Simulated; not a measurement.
# Rb2F6Ge, a composed functional: a self-consistent calculation at fixed positions

Program: an electronic-structure code (development build), plane waves with its own PAW datasets. The cell is strained, with displaced atoms. It was generated, and needn't be a real material.

## Input

Lengths are in Å, energies in eV and positions fractional. Keys for the starting density, mixing and convergence are left out.

```yaml
crystal:
  lattice:
    - [6.059286, 0.039844, 0.19389]
    - [-2.995138, 5.051523, -0.086923]
    - [0.159576, 0.009524, 4.897652]
  atoms:
    - { symbol: Rb, position: [0.330301, 0.649432, 0.689963] }
    - { symbol: Rb, position: [0.655265, 0.333373, 0.290998] }
    - { symbol: F, position: [0.15361, 0.865901, 0.203889] }
    - { symbol: F, position: [0.136682, 0.278477, 0.206982] }
    - { symbol: F, position: [0.698255, 0.851847, 0.204386] }
    - { symbol: F, position: [0.85887, 0.146109, 0.79683] }
    - { symbol: F, position: [0.285993, 0.15013, 0.788733] }
    - { symbol: F, position: [0.842124, 0.709616, 0.800697] }
    - { symbol: Ge, position: [0.006862, 0.998221, 0.000438] }
kpoints:
  mp_grid: { grid: [2, 2, 3], shift: [0, 0, 0] }
magnetization:
  spin_polarized: false
scf:
  occupations: { method: fermi_dirac }
hamiltonian:
  pseudopotentials: { kind: paw }
  xc: { preset: r2scan0, exx: 0.21 }
total_charge: -2
basis:
  ecutwfc: 500
```

## Result

The hybrid ran on the mesh above. Its free energy and density were then corrected to a 4×4×4 mesh, by adding the change that an r2SCAN run showed between the two meshes.

- Free energy: -15704.2815 eV per cell, -1744.9202 eV per atom (its zero depends on the PAW datasets)
- Valence electrons: 76
- k-points at the start of the run: 8
- Spin: not polarised

Electrons near each atom are the smooth valence density's integral over a sphere (radii in Å: Rb 1.40, F 0.96, Ge 1.40). The spheres may overlap, only waves up to 11 Å⁻¹ are summed, and the values aren't ionic charges.

| Atom | Electrons |
|---|---|
| Rb 1 | 7.53 |
| Rb 2 | 7.53 |
| F 3 | 6.84 |
| F 4 | 6.87 |
| F 5 | 6.83 |
| F 6 | 6.82 |
| F 7 | 6.88 |
| F 8 | 6.86 |
| Ge 9 | 15.78 |

Long-wave Fourier components of the smooth valence density, as its integral over the cell times exp(-iG·r), in electrons:

| h k l | d, Å | Re | Im |
|---|---|---|---|
| 1 0 0 | 5.226 | 17.2 | -0.73 |
| 1 -1 0 | 5.165 | 19.7 | 0.11 |
| 0 1 0 | 5.071 | 18.0 | -0.65 |
| 0 0 1 | 4.890 | 18.6 | -0.30 |
| 1 0 1 | 3.677 | 16.5 | 1.34 |
| 1 -1 1 | 3.650 | 13.1 | -0.03 |
| 0 1 1 | 3.526 | 14.4 | -1.06 |
| 0 1 -1 | 3.514 | 16.1 | 1.21 |
| 1 0 -1 | 3.473 | 14.2 | -0.06 |
| 1 -1 -1 | 3.460 | 16.5 | -1.75 |
| 2 -1 0 | 3.025 | 8.45 | -0.22 |
| 1 1 0 | 2.968 | 8.34 | -1.80 |
| 1 -2 0 | 2.935 | 8.81 | -0.73 |
| 2 -1 1 | 2.650 | 4.36 | -0.45 |

This state isn't known to be the ground state.
